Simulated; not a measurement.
# CoBa11O12, r2SCAN: a self-consistent calculation at fixed positions

Program: an electronic-structure code (development build), plane waves with its own PAW datasets. The cell is a crystal's, with a point defect. It was generated, and needn't be a real material.

## Input

Lengths are in Å, energies in eV and positions fractional. Keys for the starting density, mixing and convergence are left out.

```yaml
crystal:
  lattice:
    - [0.0, 5.55306477, 5.55306477]
    - [5.55306477, 0.0, 5.55306477]
    - [8.32959715, 8.32959715, 0.0]
  atoms:
    - { symbol: Co, position: [0.0, 0.0, 0.0], spin: 3.0 }
    - { symbol: Ba, position: [0.0, 0.0, 0.333333333] }
    - { symbol: Ba, position: [0.0, 0.0, 0.666666667] }
    - { symbol: Ba, position: [0.0, 0.5, 0.0] }
    - { symbol: Ba, position: [0.0, 0.5, 0.333333333] }
    - { symbol: Ba, position: [0.0, 0.5, 0.666666667] }
    - { symbol: Ba, position: [0.5, 0.0, 0.0] }
    - { symbol: Ba, position: [0.5, 0.0, 0.333333333] }
    - { symbol: Ba, position: [0.5, 0.0, 0.666666667] }
    - { symbol: Ba, position: [0.5, 0.5, 0.0] }
    - { symbol: Ba, position: [0.5, 0.5, 0.333333333] }
    - { symbol: Ba, position: [0.5, 0.5, 0.666666667] }
    - { symbol: O, position: [0.25, 0.25, 0.166666667] }
    - { symbol: O, position: [0.25, 0.25, 0.5] }
    - { symbol: O, position: [0.254041463, 0.254041463, 0.830639024] }
    - { symbol: O, position: [0.254041463, 0.745958537, 0.169360976] }
    - { symbol: O, position: [0.25, 0.75, 0.5] }
    - { symbol: O, position: [0.254041463, 0.745958537, 0.830639024] }
    - { symbol: O, position: [0.745958537, 0.254041463, 0.169360976] }
    - { symbol: O, position: [0.75, 0.25, 0.5] }
    - { symbol: O, position: [0.745958537, 0.254041463, 0.830639024] }
    - { symbol: O, position: [0.745958537, 0.745958537, 0.169360976] }
    - { symbol: O, position: [0.75, 0.75, 0.5] }
    - { symbol: O, position: [0.75, 0.75, 0.833333333] }
kpoints:
  mp_grid: { grid: [3, 3, 2], shift: [0.5, 0.5, 0.0] }
magnetization:
  spin_polarized: true
scf:
  occupations: { method: fermi_dirac, width: 0.032 }
hamiltonian:
  pseudopotentials: { kind: paw }
  xc: r2scan
basis:
  ecutwfc: 500
```

## Result

- Free energy: -77591.7803 eV per cell, -3232.9908 eV per atom (its zero depends on the PAW datasets)
- Energy extrapolated to zero smearing: -77591.7803 eV per cell
- Valence electrons: 199
- k-points at the start of the run: 8
- Spin: collinear
- Total spin moment of the cell: about 3.0 μB

Electrons near each atom are the smooth valence density's integral over a sphere (radii in Å: Co 1.39, Ba 1.40, O 0.95). The spheres may overlap, only waves up to 11 Å⁻¹ are summed, and the values aren't ionic charges. The spin moments are the program's own, from other spheres that don't overlap.

| Atom | Electrons | Spin moment, μB |
|---|---|---|
| Co 1 | 15.42 | 2.67 |
| Ba 2 | 7.40 | 0.00 |
| Ba 3 | 7.40 | 0.00 |
| Ba 4 | 7.39 | 0.00 |
| Ba 5 | 7.40 | 0.00 |
| Ba 6 | 7.40 | 0.00 |
| Ba 7 | 7.39 | 0.00 |
| Ba 8 | 7.40 | 0.00 |
| Ba 9 | 7.40 | 0.00 |
| Ba 10 | 7.39 | 0.00 |
| Ba 11 | 7.41 | 0.00 |
| Ba 12 | 7.41 | 0.00 |
| O 13 | 5.61 | 0.00 |
| O 14 | 5.61 | 0.00 |
| O 15 | 5.56 | 0.06 |
| O 16 | 5.56 | 0.06 |
| O 17 | 5.61 | 0.00 |
| O 18 | 5.56 | 0.06 |
| O 19 | 5.56 | 0.06 |
| O 20 | 5.61 | 0.00 |
| O 21 | 5.56 | 0.06 |
| O 22 | 5.56 | 0.06 |
| O 23 | 5.61 | 0.00 |
| O 24 | 5.61 | 0.00 |

Long-wave Fourier components of the smooth valence density, as its integral over the cell times exp(-iG·r), in electrons:

| h k l | d, Å | Re | Im |
|---|---|---|---|
| 0 0 1 | 9.618 | 6.97 | 0.00 |
| 1 1 1 | 6.801 | 7.19 | 0.00 |
| 0 1 0 | 6.412 | 7.10 | 0.00 |
| 1 0 0 | 6.412 | 7.10 | 0.00 |
| 0 1 1 | 6.412 | 7.58 | 0.00 |
| 1 0 1 | 6.412 | 7.58 | 0.00 |
| 1 1 0 | 5.553 | 8.08 | 0.00 |
| 1 1 2 | 5.553 | 7.38 | 0.00 |
| 0 0 2 | 4.809 | 7.52 | 0.00 |
| 0 1 -1 | 4.665 | 7.98 | 0.00 |
| 1 0 -1 | 4.665 | 7.98 | 0.00 |
| 0 1 2 | 4.665 | 8.57 | 0.00 |
| 1 0 2 | 4.665 | 8.57 | 0.00 |
| 1 -1 0 | 3.927 | 8.72 | 0.00 |

This state isn't known to be the ground state.
